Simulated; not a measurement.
# B8Mo2La2, a composed functional: a self-consistent calculation at fixed positions

Program: an electronic-structure code (development build), plane waves with its own PAW datasets. The cell is a slab in vacuum. It was generated, and needn't be a real material.

## Input

Lengths are in Å, energies in eV and positions fractional. Keys for the starting density, mixing and convergence are left out.

```yaml
crystal:
  lattice:
    - [6.150288, 0.0, 0.0]
    - [0.057204, -3.995895, 0.0]
    - [0.0, 0.0, 21.99577669]
  atoms:
    - { symbol: B, position: [0.333954, 0.508445, 0.40481938] }
    - { symbol: B, position: [0.50589, 0.5034, 0.47325759] }
    - { symbol: Mo, position: [0.922477, 0.031308, 0.61356218] }
    - { symbol: Mo, position: [0.670096, 0.018852, 0.52657067] }
    - { symbol: B, position: [0.894345, 0.546877, 0.54630969] }
    - { symbol: B, position: [0.676699, 0.547166, 0.59546001] }
    - { symbol: B, position: [0.163327, 0.538645, 0.59124959] }
    - { symbol: B, position: [0.429025, 0.538021, 0.54874193] }
    - { symbol: B, position: [0.036984, 0.515262, 0.40804704] }
    - { symbol: B, position: [0.823882, 0.520555, 0.46629446] }
    - { symbol: La, position: [0.182885, 0.026917, 0.48977552] }
    - { symbol: La, position: [0.680643, 0.014007, 0.38643782] }
kpoints:
  mp_grid: { grid: [3, 5, 1], shift: [0.5, 0.5, 0.0] }
magnetization:
  spin_polarized: false
scf:
  occupations: { method: fermi_dirac }
  lower_state_search: "off"
hamiltonian:
  pseudopotentials: { kind: paw }
  xc: { exchange: rpw86, correlation: pbe }
efield:
  axis: 3
  dipole_correction: true
basis:
  ecutwfc: 420
```

## Result

- Free energy: -23871.5654 eV per cell, -1989.2971 eV per atom (its zero depends on the PAW datasets)
- Energy extrapolated to zero smearing: -23871.4558 eV per cell
- Valence electrons: 74
- k-points at the start of the run: 8
- Spin: not polarised

Electrons near each atom are the smooth valence density's integral over a sphere (radii in Å: B 1.15, Mo 1.40, La 1.40). The spheres may overlap, only waves up to 11 Å⁻¹ are summed, and the values aren't ionic charges.

| Atom | Electrons |
|---|---|
| B 1 | 2.71 |
| B 2 | 3.06 |
| Mo 3 | 12.49 |
| Mo 4 | 12.78 |
| B 5 | 3.16 |
| B 6 | 2.85 |
| B 7 | 2.61 |
| B 8 | 3.04 |
| B 9 | 2.71 |
| B 10 | 2.97 |
| La 11 | 8.35 |
| La 12 | 8.23 |

Long-wave Fourier components of the smooth valence density, as its integral over the cell times exp(-iG·r), in electrons:

| h k l | d, Å | Re | Im |
|---|---|---|---|
| 0 0 1 | 21.996 | -64.3 | 4.27 |
| 0 0 2 | 10.998 | 40.3 | -7.34 |
| 0 0 3 | 7.332 | -14.1 | 8.35 |
| 1 0 0 | 6.150 | 4.34 | 15.7 |
| 1 0 1 | 5.923 | -4.90 | -5.55 |
| 1 0 -1 | 5.923 | -0.19 | -20.0 |
| 0 0 4 | 5.499 | -3.45 | -7.25 |
| 1 0 2 | 5.367 | 2.64 | -4.32 |
| 1 0 -2 | 5.367 | -6.34 | 15.8 |
| 1 0 3 | 4.712 | 0.34 | 8.38 |
| 1 0 -3 | 4.712 | 12.5 | -5.38 |
| 0 0 5 | 4.399 | 7.84 | 4.89 |
| 1 0 4 | 4.099 | -1.94 | -5.07 |
| 1 0 -4 | 4.099 | -15.5 | -5.80 |

This state isn't known to be the ground state.
